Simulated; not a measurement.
# LiGa2Pd, PBE +U with spin-orbit coupling: a self-consistent calculation at fixed positions

Program: an electronic-structure code (development build), plane waves with its own PAW datasets. The cell is strained, with displaced atoms. It was generated, and needn't be a real material.

## Input

Lengths are in Å, energies in eV and positions fractional. Keys for the starting density, mixing and convergence are left out.

```yaml
crystal:
  lattice:
    - [0.013866, 2.947149, 3.059092]
    - [3.035265, -0.003755, 3.076713]
    - [3.036507, 2.966012, -0.004997]
  atoms:
    - { symbol: Li, position: [0.035036, 0.008868, 0.973708] }
    - { symbol: Ga, position: [0.217676, 0.271198, 0.236982] }
    - { symbol: Ga, position: [0.743546, 0.736438, 0.780944] }
    - { symbol: Pd, position: [0.52292, 0.465022, 0.49346], spin: 1, spin_axis: [0.71536, 0.69875, -0.00118] }
kpoints:
  mp_grid: { grid: [5, 5, 5], shift: [0.0, 0.5, 0.5] }
magnetization:
  noncollinear: true
  spin_orbit: true
scf:
  occupations: { method: fermi_dirac }
hamiltonian:
  pseudopotentials: { kind: paw_fr }
  xc: pbe
  hubbard:
    projectors: all-electron-ortho-atomic
    sites: [{ species: Pd, l: d, u_eff: 3.6 }]
basis:
  ecutwfc: 420
```

## Result

- Free energy: -14746.4420 eV per cell, -3686.6105 eV per atom (its zero depends on the PAW datasets)
- Energy extrapolated to zero smearing: -14746.4241 eV per cell
- Valence electrons: 47
- k-points at the start of the run: 125
- Spin: spinor wavefunctions, with every site's spin moment under 0.01 μB

Electrons near each atom are the smooth valence density's integral over a sphere (radii in Å: Li 1.40, Ga 1.40, Pd 1.40). The spheres may overlap, only waves up to 11 Å⁻¹ are summed, and the values aren't ionic charges.

| Atom | Electrons |
|---|---|
| Li 1 | 3.17 |
| Ga 2 | 12.21 |
| Ga 3 | 12.19 |
| Pd 4 | 17.67 |

Eigenvalues of the Hubbard occupation matrices (spin and orbital together):

- Pd 4 4d: 0.91 0.91 0.92 0.92 0.93 0.93 0.97 0.97 0.97 0.97

Long-wave Fourier components of the smooth valence density, as its integral over the cell times exp(-iG·r), in electrons:

| h k l | d, Å | Re | Im |
|---|---|---|---|
| 0 0 1 | 3.495 | -8.31 | -0.34 |
| 0 1 0 | 3.493 | -12.8 | -2.93 |
| 1 1 1 | 3.487 | -13.1 | -1.85 |
| 1 0 0 | 3.466 | -9.27 | 1.61 |
| 1 1 0 | 3.070 | -4.57 | -1.44 |
| 0 1 1 | 3.029 | -4.91 | 4.73 |
| 1 0 1 | 2.958 | -4.17 | -2.45 |
| 1 2 1 | 2.161 | 24.0 | 2.72 |
| 1 0 -1 | 2.152 | 23.8 | 0.50 |
| 0 1 -1 | 2.138 | 23.6 | 1.56 |
| 2 1 1 | 2.122 | 23.5 | 1.60 |
| 1 1 2 | 2.122 | 23.4 | 1.13 |
| 1 -1 0 | 2.111 | 22.9 | -1.02 |
| 1 2 0 | 1.848 | -3.07 | -2.20 |

This state isn't known to be the ground state.
